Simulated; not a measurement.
# NGeCa3, PBE: a self-consistent calculation at fixed positions

Program: an electronic-structure code (development build), plane waves with its own PAW datasets. The cell is strained, with displaced atoms. It was generated, and needn't be a real material.

## Input

Lengths are in Å, energies in eV and positions fractional. Keys for the starting density, mixing and convergence are left out.

```yaml
crystal:
  lattice:
    - [4.914991, 0.187828, 0.018837]
    - [0.187828, 4.588499, -0.057223]
    - [0.018837, -0.057223, 4.676789]
  atoms:
    - { symbol: "N", position: [0.465542, 0.520708, 0.52423] }
    - { symbol: Ge, position: [0.969244, 0.001094, 0.993576] }
    - { symbol: Ca, position: [0.017561, 0.532996, 0.543976] }
    - { symbol: Ca, position: [0.522605, 0.035616, 0.49417] }
    - { symbol: Ca, position: [0.491426, 0.536249, 0.015694] }
kpoints:
  mp_grid: { grid: [4, 4, 4], shift: [0.0, 0.5, 0.5] }
magnetization:
  spin_polarized: false
scf:
  occupations: { method: cold, width: 0.0105 }
  lower_state_search: "off"
hamiltonian:
  pseudopotentials: { kind: paw }
  xc: pbe
basis:
  ecutwfc: 420
```

## Result

- Free energy: -10132.6749 eV per cell, -2026.5350 eV per atom (its zero depends on the PAW datasets)
- Energy extrapolated to zero smearing: -10132.6748 eV per cell
- Valence electrons: 49
- k-points at the start of the run: 32
- Spin: not polarised

Electrons near each atom are the smooth valence density's integral over a sphere (radii in Å: N 1.02, Ge 1.40, Ca 1.40). The spheres may overlap, only waves up to 11 Å⁻¹ are summed, and the values aren't ionic charges.

| Atom | Electrons |
|---|---|
| N 1 | 4.83 |
| Ge 2 | 12.82 |
| Ca 3 | 8.63 |
| Ca 4 | 8.68 |
| Ca 5 | 8.64 |

Long-wave Fourier components of the smooth valence density, as its integral over the cell times exp(-iG·r), in electrons:

| h k l | d, Å | Re | Im |
|---|---|---|---|
| 1 0 0 | 4.903 | -0.30 | 1.15 |
| 0 0 1 | 4.676 | 0.11 | 2.22 |
| 0 1 0 | 4.577 | 0.06 | 2.07 |
| 1 1 0 | 3.486 | 8.69 | 5.45 |
| 1 0 1 | 3.400 | 8.28 | 4.63 |
| 1 0 -1 | 3.368 | 7.79 | -0.04 |
| 0 1 -1 | 3.313 | 8.29 | 2.37 |
| 0 1 1 | 3.230 | 7.52 | -0.45 |
| 1 -1 0 | 3.221 | 7.31 | 3.89 |
| 1 1 -1 | 2.812 | 21.5 | -2.16 |
| 1 1 1 | 2.778 | 20.1 | -3.79 |
| 1 -1 1 | 2.683 | 20.7 | 2.14 |
| 1 -1 -1 | 2.623 | 20.3 | 3.81 |
| 2 0 0 | 2.451 | 24.1 | 2.60 |

This state isn't known to be the ground state.
